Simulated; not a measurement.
# Cl6Cs2NaDy, PBE: a self-consistent calculation at fixed positions

Program: an electronic-structure code (development build), plane waves with its own PAW datasets. The cell is a known structure type with other elements put in, then strained and with its atoms displaced. It was generated, and needn't be a real material.

## Input

Lengths are in Å, energies in eV and positions fractional. Keys for the starting density, mixing and convergence are left out.

```yaml
crystal:
  lattice:
    - [-0.004294, 5.413264, 5.409538]
    - [5.386846, 0.00519, 5.400054]
    - [5.389338, 5.406272, 0.002698]
  atoms:
    - { symbol: Cl, position: [0.764368, 0.261545, 0.230136] }
    - { symbol: Cl, position: [0.281733, 0.709022, 0.247244] }
    - { symbol: Cl, position: [0.235205, 0.764531, 0.749352] }
    - { symbol: Cl, position: [0.768102, 0.217414, 0.76119] }
    - { symbol: Cl, position: [0.223, 0.238433, 0.775898] }
    - { symbol: Cl, position: [0.773888, 0.714555, 0.237591] }
    - { symbol: Cs, position: [0.24673, 0.250717, 0.239279] }
    - { symbol: Cs, position: [0.764406, 0.723701, 0.763006] }
    - { symbol: Na, position: [0.520904, 0.480762, 0.52259] }
    - { symbol: Dy, position: [0.019825, 0.016722, 0.006336] }
kpoints:
  mp_grid: { grid: [3, 3, 3], shift: [0.0, 0.5, 0.0] }
magnetization:
  spin_polarized: false
scf:
  occupations: { method: fermi_dirac }
  lower_state_search: "off"
hamiltonian:
  pseudopotentials: { kind: paw }
  xc: pbe
basis:
  ecutwfc: 420
```

## Result

- Free energy: -29926.3849 eV per cell, -2992.6385 eV per atom (its zero depends on the PAW datasets)
- Energy extrapolated to zero smearing: -29925.9446 eV per cell
- Valence electrons: 89
- k-points at the start of the run: 14
- Spin: not polarised

Electrons near each atom are the smooth valence density's integral over a sphere (radii in Å: Cl 1.28, Cs 1.40, Na 1.40, Dy 1.40). The spheres may overlap, only waves up to 11 Å⁻¹ are summed, and the values aren't ionic charges.

| Atom | Electrons |
|---|---|
| Cl 1 | 6.26 |
| Cl 2 | 6.21 |
| Cl 3 | 6.21 |
| Cl 4 | 6.23 |
| Cl 5 | 6.34 |
| Cl 6 | 6.20 |
| Cs 7 | 6.68 |
| Cs 8 | 6.68 |
| Na 9 | 8.30 |
| Dy 10 | 17.93 |

Long-wave Fourier components of the smooth valence density, as its integral over the cell times exp(-iG·r), in electrons:

| h k l | d, Å | Re | Im |
|---|---|---|---|
| 1 0 0 | 6.244 | 12.5 | -0.95 |
| 1 1 1 | 6.237 | 7.75 | -3.26 |
| 0 0 1 | 6.233 | 13.1 | 0.36 |
| 0 1 0 | 6.229 | 6.96 | -2.93 |
| 1 0 1 | 5.407 | 23.6 | -1.83 |
| 1 1 0 | 5.403 | 23.5 | -6.36 |
| 0 1 1 | 5.390 | 23.2 | 0.28 |
| 2 1 1 | 3.826 | 19.9 | -7.92 |
| 1 0 -1 | 3.818 | 21.6 | -2.52 |
| 1 -1 0 | 3.818 | 21.2 | -1.57 |
| 0 1 -1 | 3.818 | 21.2 | -3.88 |
| 1 1 2 | 3.817 | 20.0 | -6.25 |
| 1 2 1 | 3.814 | 20.1 | -3.51 |
| 2 0 1 | 3.262 | 8.05 | -1.07 |

This state isn't known to be the ground state.
